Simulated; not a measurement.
# Ni4Ge4Ba2, r2SCAN: a self-consistent calculation at fixed positions

Program: an electronic-structure code (development build), plane waves with its own PAW datasets. The cell is a slab in vacuum. It was generated, and needn't be a real material.

## Input

Lengths are in Å, energies in eV and positions fractional. Keys for the starting density, mixing and convergence are left out.

```yaml
crystal:
  lattice:
    - [11.794295, 0.0, 0.0]
    - [-0.193797, -4.189063, 0.0]
    - [0.0, 0.0, 14.197544]
  atoms:
    - { symbol: Ni, position: [0.000517, 0.254272, 0.215918] }
    - { symbol: Ni, position: [0.49029, 0.84871, 0.106969] }
    - { symbol: Ni, position: [0.994115, 0.845943, 0.085005] }
    - { symbol: Ni, position: [0.501011, 0.306105, 0.194246] }
    - { symbol: Ge, position: [0.425646, 0.891087, 0.241624] }
    - { symbol: Ge, position: [0.921156, 0.276181, 0.071731] }
    - { symbol: Ge, position: [0.560992, 0.330913, 0.052703] }
    - { symbol: Ge, position: [0.042295, 0.835594, 0.246607] }
    - { symbol: Ba, position: [0.743903, 0.891208, 0.192724] }
    - { symbol: Ba, position: [0.244423, 0.194486, 0.08886] }
kpoints:
  mp_grid: { grid: [2, 4, 1], shift: [0.5, 0.5, 0.0] }
magnetization:
  spin_polarized: false
scf:
  occupations: { method: cold, width: 0.0218 }
  lower_state_search: "off"
hamiltonian:
  pseudopotentials: { kind: paw }
  xc: r2scan
basis:
  ecutwfc: 500
```

## Result

- Free energy: -52517.2448 eV per cell, -5251.7245 eV per atom (its zero depends on the PAW datasets)
- Energy extrapolated to zero smearing: -52517.2448 eV per cell
- Valence electrons: 148
- k-points at the start of the run: 4
- Spin: not polarised

Electrons near each atom are the smooth valence density's integral over a sphere (radii in Å: Ni 1.38, Ge 1.40, Ba 1.40). The spheres may overlap, only waves up to 11 Å⁻¹ are summed, and the values aren't ionic charges.

| Atom | Electrons |
|---|---|
| Ni 1 | 18.23 |
| Ni 2 | 18.08 |
| Ni 3 | 17.92 |
| Ni 4 | 18.18 |
| Ge 5 | 13.45 |
| Ge 6 | 13.31 |
| Ge 7 | 13.12 |
| Ge 8 | 13.53 |
| Ba 9 | 7.35 |
| Ba 10 | 7.31 |

Long-wave Fourier components of the smooth valence density, as its integral over the cell times exp(-iG·r), in electrons:

| h k l | d, Å | Re | Im |
|---|---|---|---|
| 0 0 1 | 14.197 | 76.6 | -106 |
| 1 0 0 | 11.782 | 0.33 | 1.53 |
| 1 0 1 | 9.066 | -4.38 | 5.18 |
| 1 0 -1 | 9.066 | -0.18 | 6.44 |
| 0 0 2 | 7.099 | -26.5 | -82.0 |
| 1 0 2 | 6.080 | 3.65 | 12.5 |
| 1 0 -2 | 6.080 | -5.86 | 3.33 |
| 2 0 0 | 5.891 | 86.8 | 7.48 |
| 2 0 1 | 5.441 | 49.3 | -60.4 |
| 2 0 -1 | 5.441 | 36.9 | 67.4 |
| 0 0 3 | 4.732 | -30.7 | -11.0 |
| 2 0 2 | 4.533 | -14.3 | -50.3 |
| 2 0 -2 | 4.533 | -25.2 | 45.7 |
| 1 0 3 | 4.391 | 16.3 | 3.25 |

This state isn't known to be the ground state.
